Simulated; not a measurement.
# H3LiEu, PBE: a self-consistent calculation at fixed positions

Program: an electronic-structure code (development build), plane waves with its own PAW datasets. The cell is a crystal's, with a point defect. It was generated, and needn't be a real material.

## Input

Lengths are in Å, energies in eV and positions fractional. Keys for the starting density, mixing and convergence are left out.

```yaml
crystal:
  lattice:
    - [3.75375, -0.062148, 0.077948]
    - [-0.062148, 3.871917, 0.039399]
    - [0.077948, 0.039399, 3.80187]
  atoms:
    - { symbol: H, position: [0.467113, 0.03418, 0.992601] }
    - { symbol: Li, position: [0.970665, 0.54529, 0.993402] }
    - { symbol: H, position: [0.940352, 0.986125, 0.557332] }
    - { symbol: H, position: [0.016034, 0.99912, 0.992795] }
    - { symbol: Eu, position: [0.477444, 0.456326, 0.544083] }
kpoints:
  mp_grid: { grid: [5, 5, 5], shift: [0.0, 0.0, 0.0] }
magnetization:
  spin_polarized: false
scf:
  occupations: { method: fermi_dirac }
  lower_state_search: "off"
hamiltonian:
  pseudopotentials: { kind: paw }
  xc: pbe
basis:
  ecutwfc: 420
```

## Result

- Free energy: -9009.6909 eV per cell, -1801.9382 eV per atom (its zero depends on the PAW datasets)
- Energy extrapolated to zero smearing: -9009.2713 eV per cell
- Valence electrons: 23
- k-points at the start of the run: 63
- Spin: not polarised

Electrons near each atom are the smooth valence density's integral over a sphere (radii in Å: H 0.66, Li 1.40, Eu 1.40). The spheres may overlap, only waves up to 11 Å⁻¹ are summed, and the values aren't ionic charges.

| Atom | Electrons |
|---|---|
| H 1 | 0.57 |
| Li 2 | 3.04 |
| H 3 | 0.57 |
| H 4 | 0.53 |
| Eu 5 | 14.84 |

Long-wave Fourier components of the smooth valence density, as its integral over the cell times exp(-iG·r), in electrons:

| h k l | d, Å | Re | Im |
|---|---|---|---|
| 0 1 0 | 3.870 | -10.9 | -2.71 |
| 0 0 1 | 3.799 | -8.14 | 3.60 |
| 1 0 0 | 3.750 | -8.51 | -1.14 |
| 0 1 1 | 2.741 | 7.82 | 0.43 |
| 1 -1 0 | 2.739 | 7.88 | -2.08 |
| 1 0 1 | 2.726 | 9.68 | -1.06 |
| 0 1 -1 | 2.682 | 6.42 | 4.62 |
| 1 1 0 | 2.649 | 6.68 | 3.89 |
| 1 0 -1 | 2.615 | 8.80 | 3.09 |
| 1 -1 1 | 2.238 | -8.25 | 1.77 |
| 1 1 1 | 2.220 | -8.92 | -0.98 |
| 1 -1 -1 | 2.206 | -8.61 | -2.18 |
| 1 1 -1 | 2.129 | -6.86 | -4.31 |
| 0 2 0 | 1.935 | 7.17 | 2.07 |

This state isn't known to be the ground state.
